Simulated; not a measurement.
# Pr3Mg3Pt3, PBE: a self-consistent calculation at fixed positions

Program: an electronic-structure code (development build), plane waves with its own PAW datasets. The cell is a slab in vacuum. It was generated, and needn't be a real material.

## Input

Lengths are in Å, energies in eV and positions fractional. Keys for the starting density, mixing and convergence are left out.

```yaml
crystal:
  lattice:
    - [7.519311, 0.0, 0.0]
    - [-0.051781, 4.133852, 0.0]
    - [0.0, 0.0, 22.01628679]
  atoms:
    - { symbol: Pr, position: [0.226952, 0.997804, 0.49038201] }
    - { symbol: Pr, position: [0.843506, 0.980863, 0.61392218] }
    - { symbol: Pr, position: [0.736121, 0.978493, 0.43843536] }
    - { symbol: Mg, position: [0.073631, 0.511278, 0.38607782] }
    - { symbol: Mg, position: [0.188154, 0.506774, 0.61064108] }
    - { symbol: Mg, position: [0.555599, 0.494742, 0.54303728] }
    - { symbol: Pt, position: [0.432919, 0.005067, 0.61163868] }
    - { symbol: Pt, position: [0.448363, 0.503965, 0.4130602] }
    - { symbol: Pt, position: [0.920709, 0.494099, 0.51434397] }
kpoints:
  mp_grid: { grid: [3, 4, 1], shift: [0.0, 0.0, 0.0] }
magnetization:
  spin_polarized: false
scf:
  occupations: { method: fermi_dirac }
  lower_state_search: "off"
hamiltonian:
  pseudopotentials: { kind: paw }
  xc: pbe
efield:
  axis: 3
  dipole_correction: true
basis:
  ecutwfc: 420
```

## Result

- Free energy: -64145.5541 eV per cell, -7127.2838 eV per atom (its zero depends on the PAW datasets)
- Energy extrapolated to zero smearing: -64144.7610 eV per cell
- Valence electrons: 123
- k-points at the start of the run: 7
- Spin: not polarised

Electrons near each atom are the smooth valence density's integral over a sphere (radii in Å: Pr 1.40, Mg 1.40, Pt 1.40). The spheres may overlap, only waves up to 11 Å⁻¹ are summed, and the values aren't ionic charges.

| Atom | Electrons |
|---|---|
| Pr 1 | 10.39 |
| Pr 2 | 10.41 |
| Pr 3 | 10.41 |
| Mg 4 | 8.83 |
| Mg 5 | 8.98 |
| Mg 6 | 9.07 |
| Pt 7 | 16.90 |
| Pt 8 | 16.85 |
| Pt 9 | 16.97 |

Long-wave Fourier components of the smooth valence density, as the integral over the cell of the density times exp(-iG·r), in electrons:

| h k l | d, Å | Re | Im |
|---|---|---|---|
| 0 0 1 | 22.016 | -105 | 9.12 |
| 0 0 2 | 11.008 | 61.6 | -11.8 |
| 1 0 0 | 7.519 | -6.58 | -4.57 |
| 0 0 3 | 7.339 | -12.6 | 6.43 |
| 1 0 1 | 7.115 | 5.04 | 0.73 |
| 1 0 -1 | 7.115 | 4.21 | 3.88 |
| 1 0 2 | 6.209 | 0.04 | 4.50 |
| 1 0 -2 | 6.209 | 1.31 | 1.97 |
| 0 0 4 | 5.504 | -21.1 | 2.93 |
| 1 0 3 | 5.252 | -7.40 | -7.61 |
| 1 0 -3 | 5.252 | -8.17 | -10.4 |
| 1 0 4 | 4.441 | 15.3 | 6.68 |
| 1 0 -4 | 4.441 | 14.0 | 16.9 |
| 0 0 5 | 4.403 | 29.6 | -9.72 |

This state isn't known to be the ground state. Spin polarisation was switched off, and a magnetic state may lie much lower.
